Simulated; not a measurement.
# Li3LaBi2, r2SCAN: a self-consistent calculation at fixed positions

Program: an electronic-structure code (development build), plane waves with its own PAW datasets. The cell is strained, with displaced atoms. It was generated, and needn't be a real material.

## Input

Lengths are in Å, energies in eV and positions fractional. Keys for the starting density, mixing and convergence are left out.

```yaml
crystal:
  lattice:
    - [4.761802, 0.000427, -0.002462]
    - [-2.380531, 4.127428, 0.000367]
    - [-0.003951, -0.001601, 7.646684]
  atoms:
    - { symbol: Li, position: [0.362932, 0.698849, 0.63757] }
    - { symbol: Li, position: [0.665557, 0.321069, 0.35355] }
    - { symbol: Li, position: [0.987787, 0.995937, 0.504106] }
    - { symbol: La, position: [0.015404, 0.020377, 0.99039] }
    - { symbol: Bi, position: [0.314469, 0.652843, 0.25743] }
    - { symbol: Bi, position: [0.65271, 0.320555, 0.739222] }
kpoints:
  mp_grid: { grid: [4, 4, 3], shift: [0.0, 0.5, 0.0] }
magnetization:
  spin_polarized: false
scf:
  occupations: { method: fermi_dirac, width: 0.0569 }
  lower_state_search: "off"
hamiltonian:
  pseudopotentials: { kind: paw }
  xc: r2scan
basis:
  ecutwfc: 500
```

## Result

- Free energy: -31707.4060 eV per cell, -5284.5677 eV per atom (its zero depends on the PAW datasets)
- Energy extrapolated to zero smearing: -31707.4059 eV per cell
- Valence electrons: 50
- k-points at the start of the run: 24
- Spin: not polarised

Electrons near each atom are the smooth valence density's integral over a sphere (radii in Å: Li 1.40, La 1.40, Bi 1.40). The spheres may overlap, only waves up to 11 Å⁻¹ are summed, and the values aren't ionic charges.

| Atom | Electrons |
|---|---|
| Li 1 | 2.70 |
| Li 2 | 2.68 |
| Li 3 | 2.45 |
| La 4 | 8.11 |
| Bi 5 | 13.03 |
| Bi 6 | 13.06 |

Long-wave Fourier components of the smooth valence density, as its integral over the cell times exp(-iG·r), in electrons:

| h k l | d, Å | Re | Im |
|---|---|---|---|
| 0 0 1 | 7.647 | 1.50 | 0.49 |
| 0 1 0 | 4.128 | -4.08 | -1.52 |
| 1 0 0 | 4.125 | -4.61 | -1.27 |
| 1 -1 0 | 4.125 | -4.96 | 0.15 |
| 0 0 2 | 3.823 | -13.2 | 0.10 |
| 0 1 -1 | 3.633 | -8.92 | -2.62 |
| 1 0 -1 | 3.632 | 19.2 | 0.71 |
| 0 1 1 | 3.632 | 18.2 | 1.33 |
| 1 -1 -1 | 3.631 | -8.62 | -0.68 |
| 1 -1 1 | 3.629 | 18.9 | 0.93 |
| 1 0 1 | 3.629 | -8.79 | -2.38 |
| 1 0 -2 | 2.806 | 14.0 | -0.55 |
| 0 1 -2 | 2.805 | 10.9 | 0.16 |
| 1 -1 -2 | 2.805 | 11.5 | 0.07 |

This state isn't known to be the ground state.
